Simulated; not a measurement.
# Ba2WO6Be, r2SCAN: a self-consistent calculation at fixed positions

Program: an electronic-structure code (development build), plane waves with its own PAW datasets. The cell is a known structure type with other elements put in, at an estimated volume. It was generated, and needn't be a real material.

## Input

Lengths are in Å, energies in eV and positions fractional. Keys for the starting density, mixing and convergence are left out.

```yaml
crystal:
  lattice:
    - [0.0, 4.079627, 4.079627]
    - [4.079627, 0.0, 4.079627]
    - [4.079627, 4.079627, 0.0]
  atoms:
    - { symbol: Ba, position: [0.25, 0.25, 0.25] }
    - { symbol: Ba, position: [0.75, 0.75, 0.75] }
    - { symbol: W, position: [0.0, 0.0, 0.0] }
    - { symbol: O, position: [0.7682, 0.2318, 0.2318] }
    - { symbol: O, position: [0.2318, 0.7682, 0.2318] }
    - { symbol: O, position: [0.2318, 0.7682, 0.7682] }
    - { symbol: O, position: [0.7682, 0.2318, 0.7682] }
    - { symbol: O, position: [0.2318, 0.2318, 0.7682] }
    - { symbol: O, position: [0.7682, 0.7682, 0.2318] }
    - { symbol: Be, position: [0.5, 0.5, 0.5] }
kpoints:
  mp_grid: { grid: [4, 4, 4], shift: [0.0, 0.0, 0.0] }
magnetization:
  spin_polarized: false
scf:
  occupations: { method: fermi_dirac, width: 0.0266 }
  lower_state_search: "off"
hamiltonian:
  pseudopotentials: { kind: paw }
  xc: r2scan
basis:
  ecutwfc: 500
```

## Result

- Free energy: -25841.8645 eV per cell, -2584.1864 eV per atom (its zero depends on the PAW datasets)
- Energy extrapolated to zero smearing: -25841.8645 eV per cell
- Valence electrons: 72
- k-points at the start of the run: 8
- Spin: not polarised

Electrons near each atom are the smooth valence density's integral over a sphere (radii in Å: Ba 1.40, W 1.40, O 0.95, Be 1.31). The spheres may overlap, only waves up to 11 Å⁻¹ are summed, and the values aren't ionic charges.

| Atom | Electrons |
|---|---|
| Ba 1 | 7.38 |
| Ba 2 | 7.38 |
| W 3 | 13.81 |
| O 4 | 5.77 |
| O 5 | 5.77 |
| O 6 | 5.77 |
| O 7 | 5.77 |
| O 8 | 5.77 |
| O 9 | 5.77 |
| Be 10 | 1.20 |

Long-wave Fourier components of the smooth valence density, as its integral over the cell times exp(-iG·r), in electrons:

| h k l | d, Å | Re | Im |
|---|---|---|---|
| 0 0 1 | 4.711 | 13.0 | 0.00 |
| 0 1 0 | 4.711 | 13.0 | 0.00 |
| 1 0 0 | 4.711 | 13.0 | 0.00 |
| 1 1 1 | 4.711 | 13.0 | 0.00 |
| 0 1 1 | 4.080 | 10.1 | 0.00 |
| 1 0 1 | 4.080 | 10.1 | 0.00 |
| 1 1 0 | 4.080 | 10.1 | 0.00 |
| 0 1 -1 | 2.885 | 4.98 | 0.00 |
| 1 0 -1 | 2.885 | 4.98 | 0.00 |
| 1 1 2 | 2.885 | 4.98 | 0.00 |
| 1 -1 0 | 2.885 | 4.98 | 0.00 |
| 1 2 1 | 2.885 | 4.98 | 0.00 |
| 2 1 1 | 2.885 | 4.98 | 0.00 |
| 0 1 2 | 2.460 | 4.59 | 0.00 |

This state isn't known to be the ground state.
